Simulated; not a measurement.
# Sb2Ag2K4, revPBE: a self-consistent calculation at fixed positions

Program: an electronic-structure code (development build), plane waves with its own PAW datasets. The cell is a known structure type with other elements put in, at an estimated volume. It was generated, and needn't be a real material.

## Input

Lengths are in Å, energies in eV and positions fractional. Keys for the starting density, mixing and convergence are left out.

```yaml
crystal:
  lattice:
    - [5.252231, 4.167963, 0.0]
    - [5.252231, -4.167963, 0.0]
    - [0.0, 0.0, -6.296708]
  atoms:
    - { symbol: Sb, position: [0.2302, 0.7698, 0.75] }
    - { symbol: Sb, position: [0.7698, 0.2302, 0.25] }
    - { symbol: Ag, position: [0.496, 0.496, 0.0] }
    - { symbol: Ag, position: [0.504, 0.504, 0.5] }
    - { symbol: K, position: [0.678, 0.976, 0.737] }
    - { symbol: K, position: [0.322, 0.024, 0.237] }
    - { symbol: K, position: [0.976, 0.678, 0.263] }
    - { symbol: K, position: [0.024, 0.322, 0.763] }
kpoints:
  mp_grid: { grid: [3, 3, 3], shift: [0.5, 0.5, 0.5] }
magnetization:
  spin_polarized: false
scf:
  occupations: { method: fermi_dirac }
  lower_state_search: "off"
hamiltonian:
  pseudopotentials: { kind: paw }
  xc: revpbe
basis:
  ecutwfc: 420
```

## Result

- Free energy: -34340.6440 eV per cell, -4292.5805 eV per atom (its zero depends on the PAW datasets)
- Energy extrapolated to zero smearing: -34340.6439 eV per cell
- Valence electrons: 104
- k-points at the start of the run: 8
- Spin: not polarised

Electrons near each atom are the smooth valence density's integral over a sphere (radii in Å: Sb 1.40, Ag 1.40, K 1.40). The spheres may overlap, only waves up to 11 Å⁻¹ are summed, and the values aren't ionic charges.

| Atom | Electrons |
|---|---|
| Sb 1 | 13.16 |
| Sb 2 | 13.16 |
| Ag 3 | 18.02 |
| Ag 4 | 18.02 |
| K 5 | 7.84 |
| K 6 | 7.84 |
| K 7 | 7.84 |
| K 8 | 7.84 |

Long-wave Fourier components of the smooth valence density, as the integral over the cell of the density times exp(-iG·r), in electrons:

| h k l | d, Å | Re | Im |
|---|---|---|---|
| 0 1 0 | 6.530 | -22.9 | 0.00 |
| 1 0 0 | 6.530 | -22.9 | 0.00 |
| 1 1 0 | 5.252 | 41.9 | 0.00 |
| 0 1 1 | 4.533 | -13.4 | -1.93 |
| 0 1 -1 | 4.533 | 13.4 | -1.93 |
| 1 0 1 | 4.533 | 13.4 | -1.93 |
| 1 0 -1 | 4.533 | -13.4 | -1.93 |
| 1 -1 0 | 4.168 | 0.90 | 0.00 |
| 1 1 1 | 4.033 | 0.00 | -0.18 |
| 1 1 -1 | 4.033 | 0.00 | -0.18 |
| 1 -1 1 | 3.475 | -16.6 | 0.00 |
| 1 -1 -1 | 3.475 | 16.6 | 0.00 |
| 0 2 0 | 3.265 | 12.0 | 0.00 |
| 2 0 0 | 3.265 | 12.0 | 0.00 |

This state isn't known to be the ground state.
